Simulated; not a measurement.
# N2Ni6, a composed functional: a self-consistent calculation at fixed positions

Program: an electronic-structure code (development build), plane waves with its own PAW datasets. The cell is a known structure type with other elements put in, at an estimated volume. It was generated, and needn't be a real material.

## Input

Lengths are in Å, energies in eV and positions fractional. Keys for the starting density, mixing and convergence are left out.

```yaml
crystal:
  lattice:
    - [2.50963628, 4.34681753, 0.0]
    - [-2.50963628, 4.34681753, 0.0]
    - [0.0, -2.89787566, 4.63410002]
  atoms:
    - { symbol: "N", position: [0.0, 0.0, 0.0] }
    - { symbol: "N", position: [0.5, 0.5, 0.5] }
    - { symbol: Ni, position: [0.59, 0.91, 0.75] }
    - { symbol: Ni, position: [0.25, 0.59, 0.75] }
    - { symbol: Ni, position: [0.91, 0.25, 0.75] }
    - { symbol: Ni, position: [0.41, 0.09, 0.25] }
    - { symbol: Ni, position: [0.75, 0.41, 0.25] }
    - { symbol: Ni, position: [0.09, 0.75, 0.25] }
kpoints:
  mp_grid: { grid: [4, 4, 4], shift: [0.0, 0.0, 0.5] }
magnetization:
  spin_polarized: false
scf:
  occupations: { method: fermi_dirac }
  lower_state_search: "off"
hamiltonian:
  pseudopotentials: { kind: paw }
  xc: { exchange: rpbe, correlation: lyp }
basis:
  ecutwfc: 420
```

## Result

- Free energy: -35840.9404 eV per cell, -4480.1176 eV per atom (its zero depends on the PAW datasets)
- Energy extrapolated to zero smearing: -35840.8175 eV per cell
- Valence electrons: 118
- k-points at the start of the run: 10
- Spin: not polarised

Electrons near each atom are the smooth valence density's integral over a sphere (radii in Å: N 1.02, Ni 1.38). The spheres may overlap, only waves up to 11 Å⁻¹ are summed, and the values aren't ionic charges.

| Atom | Electrons |
|---|---|
| N 1 | 4.82 |
| N 2 | 4.82 |
| Ni 3 | 17.49 |
| Ni 4 | 17.49 |
| Ni 5 | 17.49 |
| Ni 6 | 17.49 |
| Ni 7 | 17.49 |
| Ni 8 | 17.49 |

Long-wave Fourier components of the smooth valence density, as its integral over the cell times exp(-iG·r), in electrons:

| h k l | d, Å | Re | Im |
|---|---|---|---|
| 0 1 -1 | 3.686 | 9.64 | 0.00 |
| 1 0 -1 | 3.686 | 9.64 | 0.00 |
| 1 1 0 | 3.686 | 9.64 | 0.00 |
| 0 1 1 | 2.715 | 4.14 | 0.00 |
| 1 0 1 | 2.715 | 4.14 | 0.00 |
| 1 1 -2 | 2.715 | 4.14 | 0.00 |
| 1 -1 0 | 2.510 | -31.3 | 0.00 |
| 1 2 -1 | 2.510 | -31.3 | 0.00 |
| 2 1 -1 | 2.510 | -31.3 | 0.00 |
| 0 0 2 | 2.317 | -65.2 | 0.00 |
| 1 2 -2 | 2.207 | 58.8 | 0.00 |
| 1 -1 1 | 2.207 | -58.8 | 0.00 |
| 1 -1 -1 | 2.207 | 58.8 | 0.00 |
| 2 1 0 | 2.207 | 58.8 | 0.00 |

This state isn't known to be the ground state.
